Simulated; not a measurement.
# B4Mo4Co4, a composed functional +U: a self-consistent calculation at fixed positions

Program: an electronic-structure code (development build), plane waves with its own PAW datasets. The cell is disordered. It was generated, and needn't be a real material.

## Input

Lengths are in Å, energies in eV and positions fractional. Keys for the starting density, mixing and convergence are left out.

```yaml
crystal:
  lattice:
    - [4.421384, -3.739419, 0.037736]
    - [1.730238, 4.440009, 0.439703]
    - [-0.770704, -0.907786, 5.230344]
  atoms:
    - { symbol: B, position: [0.994245, 0.271521, 0.006665] }
    - { symbol: B, position: [0.813237, 0.764425, 0.355623] }
    - { symbol: B, position: [0.716979, 0.359414, 0.981709] }
    - { symbol: B, position: [0.04652, 0.634363, 0.915787] }
    - { symbol: Mo, position: [0.088035, 0.388575, 0.467924] }
    - { symbol: Mo, position: [0.368307, 0.575576, 0.098586] }
    - { symbol: Mo, position: [0.477022, 0.947355, 0.760772] }
    - { symbol: Mo, position: [0.624281, 0.106445, 0.321282] }
    - { symbol: Co, position: [0.221446, 0.035981, 0.129719] }
    - { symbol: Co, position: [0.742233, 0.525263, 0.646421] }
    - { symbol: Co, position: [0.067007, 0.972736, 0.700252] }
    - { symbol: Co, position: [0.790852, 0.837633, 0.999721] }
kpoints:
  mp_grid: { grid: [4, 4, 4], shift: [0.0, 0.5, 0.5] }
magnetization:
  spin_polarized: false
scf:
  occupations: { method: fermi_dirac }
  lower_state_search: "off"
hamiltonian:
  pseudopotentials: { kind: paw }
  xc: { exchange: slater, correlation: lyp }
  hubbard:
    projectors: all-electron-ortho-atomic
    sites: [{ species: Co, l: d, u_eff: 5.49 }]
basis:
  ecutwfc: 420
```

## Result

- Free energy: -39873.4138 eV per cell, -3322.7845 eV per atom (its zero depends on the PAW datasets)
- Energy extrapolated to zero smearing: -39873.2394 eV per cell
- Valence electrons: 136
- k-points at the start of the run: 32
- Spin: not polarised

Electrons near each atom are the smooth valence density's integral over a sphere (radii in Å: B 1.15, Mo 1.40, Co 1.39). The spheres may overlap, only waves up to 11 Å⁻¹ are summed, and the values aren't ionic charges.

| Atom | Electrons |
|---|---|
| B 1 | 3.22 |
| B 2 | 2.74 |
| B 3 | 3.09 |
| B 4 | 3.21 |
| Mo 5 | 12.64 |
| Mo 6 | 13.02 |
| Mo 7 | 12.78 |
| Mo 8 | 13.04 |
| Co 9 | 17.47 |
| Co 10 | 17.60 |
| Co 11 | 17.40 |
| Co 12 | 18.11 |

Eigenvalues of the Hubbard occupation matrices (for one spin):

- Co 9 3d: 0.71 0.78 0.80 0.83 0.88
- Co 10 3d: 0.73 0.75 0.79 0.84 0.90
- Co 11 3d: 0.74 0.79 0.81 0.82 0.85
- Co 12 3d: 0.75 0.77 0.80 0.83 0.85

Long-wave Fourier components of the smooth valence density, as the integral over the cell of the density times exp(-iG·r), in electrons:

| h k l | d, Å | Re | Im |
|---|---|---|---|
| 1 0 0 | 5.478 | 7.49 | 4.66 |
| 0 0 1 | 5.323 | 11.1 | 7.37 |
| 0 1 0 | 4.495 | 20.1 | 9.00 |
| 1 -1 0 | 4.207 | 12.7 | -10.3 |
| 1 0 -1 | 3.885 | 5.56 | -15.1 |
| 1 0 1 | 3.753 | -18.5 | 2.77 |
| 0 1 -1 | 3.666 | 28.1 | 16.8 |
| 1 -1 1 | 3.454 | 30.6 | 9.65 |
| 0 1 1 | 3.242 | 3.94 | 14.8 |
| 1 -1 -1 | 3.166 | 0.95 | -1.46 |
| 1 1 0 | 3.027 | -7.34 | -13.7 |
| 2 -1 0 | 2.772 | 24.8 | -5.50 |
| 1 1 -1 | 2.756 | -12.6 | 3.97 |
| 2 0 0 | 2.739 | -16.4 | -12.9 |

This state isn't known to be the ground state. Spin polarisation was switched off, and a magnetic state may lie much lower.
